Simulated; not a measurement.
# Ru2Tb, a composed functional: a self-consistent calculation at fixed positions

Program: an electronic-structure code (development build), plane waves with its own PAW datasets. The cell is a known structure type with other elements put in, at an estimated volume. It was generated, and needn't be a real material.

## Input

Lengths are in Å, energies in eV and positions fractional. Keys for the starting density, mixing and convergence are left out.

```yaml
crystal:
  lattice:
    - [4.03321152, 0.0, 0.0]
    - [-2.01660626, 3.49286343, 0.0]
    - [0.0, 0.0, 4.12283811]
  atoms:
    - { symbol: Ru, position: [0.3333, 0.6667, 0.5] }
    - { symbol: Ru, position: [0.6666, 0.3333, 0.5] }
    - { symbol: Tb, position: [0.0, 0.0, 0.0] }
kpoints:
  mp_grid: { grid: [3, 3, 3], shift: [0, 0, 0] }
magnetization:
  spin_polarized: false
scf:
  occupations: { method: methfessel_paxton, width: 0.0973 }
hamiltonian:
  pseudopotentials: { kind: paw }
  xc: { preset: r2scan0, exx: 0.287 }
basis:
  ecutwfc: 500
```

## Result

The hybrid ran on the mesh above. Its free energy and density were then corrected to a 5×5×5 mesh, by adding the change that an r2SCAN run showed between the two meshes.

- Free energy: -21724.3696 eV per cell, -7241.4565 eV per atom (its zero depends on the PAW datasets)
- Valence electrons: 51
- Spin: not polarised

Electrons near each atom are the smooth valence density's integral over a sphere (radii in Å: Ru 1.40, Tb 1.40). The spheres may overlap, only waves up to 11 Å⁻¹ are summed, and the values aren't ionic charges.

| Atom | Electrons |
|---|---|
| Ru 1 | 15.64 |
| Ru 2 | 15.64 |
| Tb 3 | 16.66 |

Long-wave Fourier components of the smooth valence density, as its integral over the cell times exp(-iG·r), in electrons:

| h k l | d, Å | Re | Im |
|---|---|---|---|
| 0 0 1 | 4.123 | -10.2 | 0.00 |
| 1 -1 0 | 3.493 | 1.85 | 0.00 |
| 1 0 0 | 3.493 | 1.87 | 0.00 |
| 0 1 0 | 3.493 | 1.85 | 0.00 |
| 1 0 1 | 2.665 | 18.8 | 0.00 |
| 1 0 -1 | 2.665 | 18.8 | 0.00 |
| 1 -1 1 | 2.665 | 18.9 | 0.00 |
| 1 -1 -1 | 2.665 | 18.9 | 0.00 |
| 0 1 1 | 2.665 | 18.9 | 0.00 |
| 0 1 -1 | 2.665 | 18.9 | 0.00 |
| 0 0 2 | 2.061 | 19.8 | 0.00 |
| 2 -1 0 | 2.017 | 19.4 | 0.01 |
| 1 1 0 | 2.017 | 19.4 | 0.00 |
| 1 -2 0 | 2.017 | 19.4 | 0.00 |

This state isn't known to be the ground state.
